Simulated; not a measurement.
# As2CaZn2, PBE: a self-consistent calculation at fixed positions

Program: an electronic-structure code (development build), plane waves with its own PAW datasets. The cell is disordered. It was generated, and needn't be a real material.

## Input

Lengths are in Å, energies in eV and positions fractional. Keys for the starting density, mixing and convergence are left out.

```yaml
crystal:
  lattice:
    - [4.598349, 0.254266, -0.432644]
    - [0.177059, 4.955163, 0.3393]
    - [-0.809327, -0.413439, 4.943598]
  atoms:
    - { symbol: As, position: [0.88964, 0.66289, 0.119524] }
    - { symbol: As, position: [0.885824, 0.156045, 0.009982] }
    - { symbol: Ca, position: [0.328972, 0.864937, 0.697786] }
    - { symbol: Zn, position: [0.42434, 0.399592, 0.170133] }
    - { symbol: Zn, position: [0.939817, 0.39169, 0.568941] }
kpoints:
  mp_grid: { grid: [4, 4, 4], shift: [0.0, 0.0, 0.0] }
magnetization:
  spin_polarized: false
scf:
  occupations: { method: fermi_dirac }
  lower_state_search: "off"
hamiltonian:
  pseudopotentials: { kind: paw }
  xc: pbe
basis:
  ecutwfc: 420
```

## Result

- Free energy: -18167.6613 eV per cell, -3633.5323 eV per atom (its zero depends on the PAW datasets)
- Energy extrapolated to zero smearing: -18167.6283 eV per cell
- Valence electrons: 64
- k-points at the start of the run: 36
- Spin: not polarised

Electrons near each atom are the smooth valence density's integral over a sphere (radii in Å: As 1.40, Ca 1.40, Zn 1.40). The spheres may overlap, only waves up to 11 Å⁻¹ are summed, and the values aren't ionic charges.

| Atom | Electrons |
|---|---|
| As 1 | 14.14 |
| As 2 | 14.11 |
| Ca 3 | 8.43 |
| Zn 4 | 11.18 |
| Zn 5 | 11.21 |

Long-wave Fourier components of the smooth valence density, as its integral over the cell times exp(-iG·r), in electrons:

| h k l | d, Å | Re | Im |
|---|---|---|---|
| 0 1 0 | 4.952 | -10.9 | -6.60 |
| 0 0 1 | 4.858 | 15.0 | -6.89 |
| 1 0 0 | 4.456 | 15.6 | 8.60 |
| 1 0 -1 | 3.804 | -1.70 | 8.04 |
| 0 1 1 | 3.470 | 2.72 | 9.78 |
| 0 1 -1 | 3.466 | 4.39 | -11.9 |
| 1 1 0 | 3.455 | 1.99 | -4.85 |
| 1 -1 0 | 3.186 | -5.16 | -0.04 |
| 1 1 -1 | 3.122 | -9.29 | 9.20 |
| 1 0 1 | 2.932 | 7.84 | 9.63 |
| 1 -1 -1 | 2.921 | 19.7 | 16.6 |
| 1 1 1 | 2.585 | 22.0 | 12.8 |
| 0 2 0 | 2.476 | -4.11 | 3.11 |
| 1 -1 1 | 2.465 | 4.98 | -14.4 |

This state isn't known to be the ground state.
